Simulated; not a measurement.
# W2Cu6, a composed functional: a self-consistent calculation at fixed positions

Program: an electronic-structure code (development build), plane waves with its own PAW datasets. The cell is a known structure type with other elements put in, then strained and with its atoms displaced. It was generated, and needn't be a real material.

## Input

Lengths are in Å, energies in eV and positions fractional. Keys for the starting density, mixing and convergence are left out.

```yaml
crystal:
  lattice:
    - [5.700926, 0.175384, 0.055511]
    - [-2.698576, 4.643606, -0.089615]
    - [0.044282, -0.056981, 4.423657]
  atoms:
    - { symbol: W, position: [0.338149, 0.679809, 0.259447] }
    - { symbol: W, position: [0.666285, 0.330307, 0.736661] }
    - { symbol: Cu, position: [0.835684, 0.655176, 0.251201] }
    - { symbol: Cu, position: [0.172436, 0.83922, 0.745504] }
    - { symbol: Cu, position: [0.329977, 0.1673, 0.260182] }
    - { symbol: Cu, position: [0.172657, 0.342376, 0.748597] }
    - { symbol: Cu, position: [0.839162, 0.164871, 0.262349] }
    - { symbol: Cu, position: [0.6735, 0.836976, 0.737899] }
kpoints:
  mp_grid: { grid: [2, 3, 3], shift: [0, 0, 0] }
magnetization:
  spin_polarized: false
scf:
  occupations: { method: fermi_dirac }
hamiltonian:
  pseudopotentials: { kind: paw }
  xc: { exchange: pbe, correlation: pbe, exx: { coeff: 0.323 } }
basis:
  ecutwfc: 420
```

## Result

The hybrid ran on the mesh above. Its free energy and density were then corrected to a 4×4×4 mesh, by adding the change that a PBE run showed between the two meshes.

- Free energy: -60503.4258 eV per cell, -7562.9282 eV per atom (its zero depends on the PAW datasets)
- Valence electrons: 142
- k-points at the start of the run: 10
- Spin: not polarised

Electrons near each atom are the smooth valence density's integral over a sphere (radii in Å: W 1.40, Cu 1.40). The spheres may overlap, only waves up to 11 Å⁻¹ are summed, and the values aren't ionic charges.

| Atom | Electrons |
|---|---|
| W 1 | 11.98 |
| W 2 | 11.99 |
| Cu 3 | 18.59 |
| Cu 4 | 18.62 |
| Cu 5 | 18.65 |
| Cu 6 | 18.58 |
| Cu 7 | 18.62 |
| Cu 8 | 18.64 |

Long-wave Fourier components of the smooth valence density, as its integral over the cell times exp(-iG·r), in electrons:

| h k l | d, Å | Re | Im |
|---|---|---|---|
| 1 0 0 | 5.017 | 6.59 | -0.73 |
| 1 -1 0 | 4.744 | 5.57 | -0.29 |
| 0 1 0 | 4.723 | 6.49 | -0.30 |
| 0 0 1 | 4.422 | -5.87 | 0.01 |
| 1 0 1 | 3.324 | 13.1 | -2.10 |
| 1 0 -1 | 3.310 | -11.7 | 0.19 |
| 1 -1 1 | 3.286 | -12.8 | -0.22 |
| 0 1 -1 | 3.272 | 11.4 | 0.24 |
| 1 -1 -1 | 3.186 | 13.2 | -1.11 |
| 0 1 1 | 3.186 | -14.0 | 1.13 |
| 2 -1 0 | 2.846 | -15.1 | 0.29 |
| 1 1 0 | 2.832 | -15.2 | -0.79 |
| 1 -2 0 | 2.684 | -15.2 | 2.50 |
| 2 0 0 | 2.509 | -47.1 | 2.17 |

This state isn't known to be the ground state.
